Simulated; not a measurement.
# Au4I4, PBE: a self-consistent calculation at fixed positions

Program: an electronic-structure code (development build), plane waves with its own PAW datasets. The cell is strained, with displaced atoms. It was generated, and needn't be a real material.

## Input

Lengths are in Å, energies in eV and positions fractional. Keys for the starting density, mixing and convergence are left out.

```yaml
crystal:
  lattice:
    - [4.172824, 0.231701, -0.012437]
    - [0.231701, 4.439754, -0.023233]
    - [-0.039256, -0.07333, 13.568545]
  atoms:
    - { symbol: Au, position: [0.096184, 0.000724, 0.996847] }
    - { symbol: Au, position: [0.475253, 0.999156, 0.516164] }
    - { symbol: Au, position: [0.463856, 0.55211, 0.021533] }
    - { symbol: Au, position: [0.071664, 0.526714, 0.505374] }
    - { symbol: I, position: [0.283599, 0.232759, 0.145079] }
    - { symbol: I, position: [0.286736, 0.147001, 0.651602] }
    - { symbol: I, position: [0.770396, 0.790674, 0.357069] }
    - { symbol: I, position: [0.72608, 0.772693, 0.845965] }
kpoints:
  mp_grid: { grid: [4, 4, 2], shift: [0.5, 0.5, 0.0] }
magnetization:
  spin_polarized: false
scf:
  occupations: { method: fermi_dirac }
  lower_state_search: "off"
hamiltonian:
  pseudopotentials: { kind: paw }
  xc: pbe
basis:
  ecutwfc: 420
```

## Result

- Free energy: -82644.6886 eV per cell, -10330.5861 eV per atom (its zero depends on the PAW datasets)
- Energy extrapolated to zero smearing: -82644.6885 eV per cell
- Valence electrons: 144
- k-points at the start of the run: 16
- Spin: not polarised

Electrons near each atom are the smooth valence density's integral over a sphere (radii in Å: Au 1.40, I 1.40). The spheres may overlap, only waves up to 11 Å⁻¹ are summed, and the values aren't ionic charges.

| Atom | Electrons |
|---|---|
| Au 1 | 18.06 |
| Au 2 | 18.46 |
| Au 3 | 18.08 |
| Au 4 | 17.86 |
| I 5 | 15.34 |
| I 6 | 15.74 |
| I 7 | 15.17 |
| I 8 | 15.05 |

Long-wave Fourier components of the smooth valence density, as its integral over the cell times exp(-iG·r), in electrons:

| h k l | d, Å | Re | Im |
|---|---|---|---|
| 0 0 1 | 13.568 | -0.45 | 1.47 |
| 0 0 2 | 6.784 | 50.0 | -8.51 |
| 0 0 3 | 4.523 | -0.83 | -3.15 |
| 0 1 0 | 4.420 | 15.3 | 9.45 |
| 0 1 -1 | 4.215 | -1.90 | -7.59 |
| 0 1 1 | 4.190 | -5.66 | 6.98 |
| 1 0 0 | 4.155 | -9.23 | -19.7 |
| 1 0 -1 | 3.978 | -2.82 | -2.07 |
| 1 0 1 | 3.967 | -2.92 | -5.90 |
| 0 1 -2 | 3.721 | 38.2 | 7.20 |
| 0 1 2 | 3.686 | -43.5 | 4.42 |
| 1 0 -2 | 3.551 | 43.7 | -28.9 |
| 1 0 2 | 3.535 | -45.0 | -8.08 |
| 0 0 4 | 3.392 | 11.6 | -12.6 |

This state isn't known to be the ground state.
